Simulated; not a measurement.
# Au3Br2, r2SCAN: a self-consistent calculation at fixed positions

Program: an electronic-structure code (development build), plane waves with its own PAW datasets. The cell is a known structure type with other elements put in, at an estimated volume. It was generated, and needn't be a real material.

## Input

Lengths are in Å, energies in eV and positions fractional. Keys for the starting density, mixing and convergence are left out.

```yaml
crystal:
  lattice:
    - [0.0, 5.403233, 0.0]
    - [4.75002, 0.0, 0.0]
    - [2.37501, 2.701616, -4.873764]
  atoms:
    - { symbol: Au, position: [0.0, 0.0, 0.0] }
    - { symbol: Au, position: [0.2536, 0.5, 0.0] }
    - { symbol: Au, position: [0.7464, 0.5, 0.0] }
    - { symbol: Br, position: [0.697, 0.197, 0.606] }
    - { symbol: Br, position: [0.303, 0.803, 0.394] }
kpoints:
  mp_grid: { grid: [4, 4, 4], shift: [0.0, 0.0, 0.5] }
magnetization:
  spin_polarized: false
scf:
  occupations: { method: fermi_dirac, width: 0.0834 }
  lower_state_search: "off"
hamiltonian:
  pseudopotentials: { kind: paw }
  xc: r2scan
basis:
  ecutwfc: 500
```

## Result

- Free energy: -45074.5790 eV per cell, -9014.9158 eV per atom (its zero depends on the PAW datasets)
- Energy extrapolated to zero smearing: -45074.5531 eV per cell
- Valence electrons: 71
- k-points at the start of the run: 17
- Spin: not polarised

Electrons near each atom are the smooth valence density's integral over a sphere (radii in Å: Au 1.40, Br 1.40). The spheres may overlap, only waves up to 11 Å⁻¹ are summed, and the values aren't ionic charges.

| Atom | Electrons |
|---|---|
| Au 1 | 17.71 |
| Au 2 | 17.73 |
| Au 3 | 17.73 |
| Br 4 | 5.90 |
| Br 5 | 5.90 |

Long-wave Fourier components of the smooth valence density, as its integral over the cell times exp(-iG·r), in electrons:

| h k l | d, Å | Re | Im |
|---|---|---|---|
| 0 0 1 | 4.874 | 38.8 | 0.00 |
| 1 0 0 | 4.726 | 11.6 | 0.00 |
| 1 0 1 | 4.726 | 11.6 | 0.00 |
| 0 1 0 | 4.270 | -11.8 | 0.00 |
| 0 1 1 | 4.270 | -11.8 | 0.00 |
| 1 1 1 | 3.567 | 6.54 | 0.00 |
| 1 -1 0 | 3.567 | 6.54 | 0.00 |
| 1 1 0 | 2.879 | 15.9 | 0.00 |
| 1 1 2 | 2.879 | 15.9 | 0.00 |
| 1 -1 1 | 2.879 | 15.9 | 0.00 |
| 1 -1 -1 | 2.879 | 15.9 | 0.00 |
| 1 0 -1 | 2.784 | 14.6 | 0.00 |
| 1 0 2 | 2.784 | 14.6 | 0.00 |
| 2 0 1 | 2.702 | -6.12 | 0.00 |

This state isn't known to be the ground state.
